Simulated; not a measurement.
# ReLuSr2O6, r2SCAN +U with spin-orbit coupling: a self-consistent calculation at fixed positions

Program: an electronic-structure code (development build), plane waves with its own PAW datasets. The cell is a known structure type with other elements put in, at an estimated volume. It was generated, and needn't be a real material.

## Input

Lengths are in Å, energies in eV and positions fractional. Keys for the starting density, mixing and convergence are left out.

```yaml
crystal:
  lattice:
    - [0.0, 4.15705042, 4.15705042]
    - [4.15705042, 0.0, 4.15705042]
    - [4.15705042, 4.15705042, 0.0]
  atoms:
    - { symbol: Re, position: [0.0, 0.0, 0.0] }
    - { symbol: Lu, position: [0.5, 0.5, 0.5] }
    - { symbol: Sr, position: [0.25, 0.25, 0.25] }
    - { symbol: Sr, position: [0.75, 0.75, 0.75] }
    - { symbol: O, position: [0.764610695, 0.235389305, 0.235389305] }
    - { symbol: O, position: [0.235389305, 0.764610695, 0.764610695] }
    - { symbol: O, position: [0.235389305, 0.764610695, 0.235389305] }
    - { symbol: O, position: [0.764610695, 0.235389305, 0.764610695] }
    - { symbol: O, position: [0.235389305, 0.235389305, 0.764610695] }
    - { symbol: O, position: [0.764610695, 0.764610695, 0.235389305] }
kpoints:
  mp_grid: { grid: [4, 4, 4], shift: [0.0, 0.0, 0.0] }
magnetization:
  noncollinear: true
  spin_orbit: true
scf:
  occupations: { method: fermi_dirac }
hamiltonian:
  pseudopotentials: { kind: paw_fr }
  xc: r2scan
  hubbard:
    projectors: all-electron-ortho-atomic
    sites: [{ species: Re, l: d, u_eff: 2.12 }]
basis:
  ecutwfc: 500
```

## Result

- Free energy: -36098.5590 eV per cell, -3609.8559 eV per atom (its zero depends on the PAW datasets)
- Energy extrapolated to zero smearing: -36098.4855 eV per cell
- Valence electrons: 96
- k-points at the start of the run: 8
- Spin: spinor wavefunctions, with every site's spin moment under 0.01 μB

Electrons near each atom are the smooth valence density's integral over a sphere (radii in Å: Re 1.40, Lu 1.40, Sr 1.40, O 0.95). The spheres may overlap, only waves up to 11 Å⁻¹ are summed, and the values aren't ionic charges.

| Atom | Electrons |
|---|---|
| Re 1 | 14.38 |
| Lu 2 | 23.20 |
| Sr 3 | 7.93 |
| Sr 4 | 7.93 |
| O 5 | 5.75 |
| O 6 | 5.75 |
| O 7 | 5.75 |
| O 8 | 5.75 |
| O 9 | 5.75 |
| O 10 | 5.75 |

Eigenvalues of the Hubbard occupation matrices (spin and orbital together):

- Re 1 5d: 0.33 0.33 0.39 0.39 0.39 0.39 0.67 0.67 0.67 0.67

Long-wave Fourier components of the smooth valence density, as its integral over the cell times exp(-iG·r), in electrons:

| h k l | d, Å | Re | Im |
|---|---|---|---|
| 0 1 0 | 4.800 | -6.67 | 0.00 |
| 1 0 0 | 4.800 | -6.67 | 0.00 |
| 1 1 1 | 4.800 | -6.67 | 0.00 |
| 0 0 1 | 4.800 | -6.67 | 0.00 |
| 0 1 1 | 4.157 | 28.7 | 0.00 |
| 1 0 1 | 4.157 | 28.7 | 0.00 |
| 1 1 0 | 4.157 | 28.7 | 0.00 |
| 0 1 -1 | 2.939 | 25.2 | 0.00 |
| 1 0 -1 | 2.939 | 25.2 | 0.00 |
| 1 1 2 | 2.939 | 25.2 | 0.00 |
| 1 2 1 | 2.939 | 25.2 | 0.00 |
| 1 -1 0 | 2.939 | 25.2 | 0.00 |
| 2 1 1 | 2.939 | 25.2 | 0.00 |
| 0 2 1 | 2.507 | -9.52 | 0.00 |

A later search on this cell and these settings reached a state 59 meV per atom lower, so the state above isn't the ground state.
